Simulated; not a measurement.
# F6MnCs2Na, PBE: a self-consistent calculation at fixed positions

Program: an electronic-structure code (development build), plane waves with its own PAW datasets. The cell is a known structure type with other elements put in, then strained and with its atoms displaced. It was generated, and needn't be a real material.

## Input

Lengths are in Å, energies in eV and positions fractional. Keys for the starting density, mixing and convergence are left out.

```yaml
crystal:
  lattice:
    - [0.045311, 6.172095, 0.101276]
    - [6.114003, 0.045311, 0.116115]
    - [2.994656, 3.034565, -4.351689]
  atoms:
    - { symbol: F, position: [0.218897, 0.208652, 0.546279] }
    - { symbol: F, position: [0.764459, 0.750092, 0.476891] }
    - { symbol: Mn, position: [0.985155, 0.983508, 0.005819] }
    - { symbol: Cs, position: [0.756217, 0.269862, 0.507286] }
    - { symbol: Cs, position: [0.247688, 0.756094, 0.507602] }
    - { symbol: F, position: [0.234035, 0.239196, 0.977] }
    - { symbol: F, position: [0.205578, 0.771878, 0.032926] }
    - { symbol: F, position: [0.776172, 0.785289, 0.010333] }
    - { symbol: F, position: [0.797065, 0.210264, 0.992284] }
    - { symbol: Na, position: [0.491959, 0.497558, 0.025915] }
kpoints:
  mp_grid: { grid: [4, 4, 4], shift: [0.0, 0.0, 0.0] }
magnetization:
  spin_polarized: false
scf:
  occupations: { method: fermi_dirac }
  lower_state_search: "off"
hamiltonian:
  pseudopotentials: { kind: paw }
  xc: pbe
basis:
  ecutwfc: 420
```

## Result

- Free energy: -21585.0681 eV per cell, -2158.5068 eV per atom (its zero depends on the PAW datasets)
- Energy extrapolated to zero smearing: -21584.8832 eV per cell
- Valence electrons: 84
- k-points at the start of the run: 36
- Spin: not polarised

Electrons near each atom are the smooth valence density's integral over a sphere (radii in Å: F 0.96, Mn 1.40, Cs 1.40, Na 1.40). The spheres may overlap, only waves up to 11 Å⁻¹ are summed, and the values aren't ionic charges.

| Atom | Electrons |
|---|---|
| F 1 | 6.68 |
| F 2 | 6.67 |
| Mn 3 | 15.56 |
| Cs 4 | 6.72 |
| Cs 5 | 6.72 |
| F 6 | 6.67 |
| F 7 | 6.72 |
| F 8 | 6.75 |
| F 9 | 6.74 |
| Na 10 | 8.24 |

Long-wave Fourier components of the smooth valence density, as its integral over the cell times exp(-iG·r), in electrons:

| h k l | d, Å | Re | Im |
|---|---|---|---|
| 1 0 0 | 5.152 | 12.6 | 0.70 |
| 0 1 0 | 5.130 | 10.5 | 1.40 |
| 1 0 1 | 4.997 | 10.7 | 1.30 |
| 0 1 1 | 4.953 | 13.9 | 1.69 |
| 0 0 1 | 4.456 | 21.8 | -0.75 |
| 1 1 1 | 4.372 | 22.7 | 4.45 |
| 1 -1 0 | 4.312 | 23.4 | -0.25 |
| 1 1 0 | 3.202 | 13.5 | 1.65 |
| 1 -1 1 | 3.104 | 13.3 | 2.91 |
| 1 -1 -1 | 3.093 | 14.3 | 2.29 |
| 2 0 1 | 3.085 | 14.0 | 2.27 |
| 0 2 1 | 3.055 | 13.9 | 2.50 |
| 1 1 2 | 3.045 | 12.8 | -2.89 |
| 0 1 -1 | 2.712 | 1.09 | -0.47 |

This state isn't known to be the ground state.
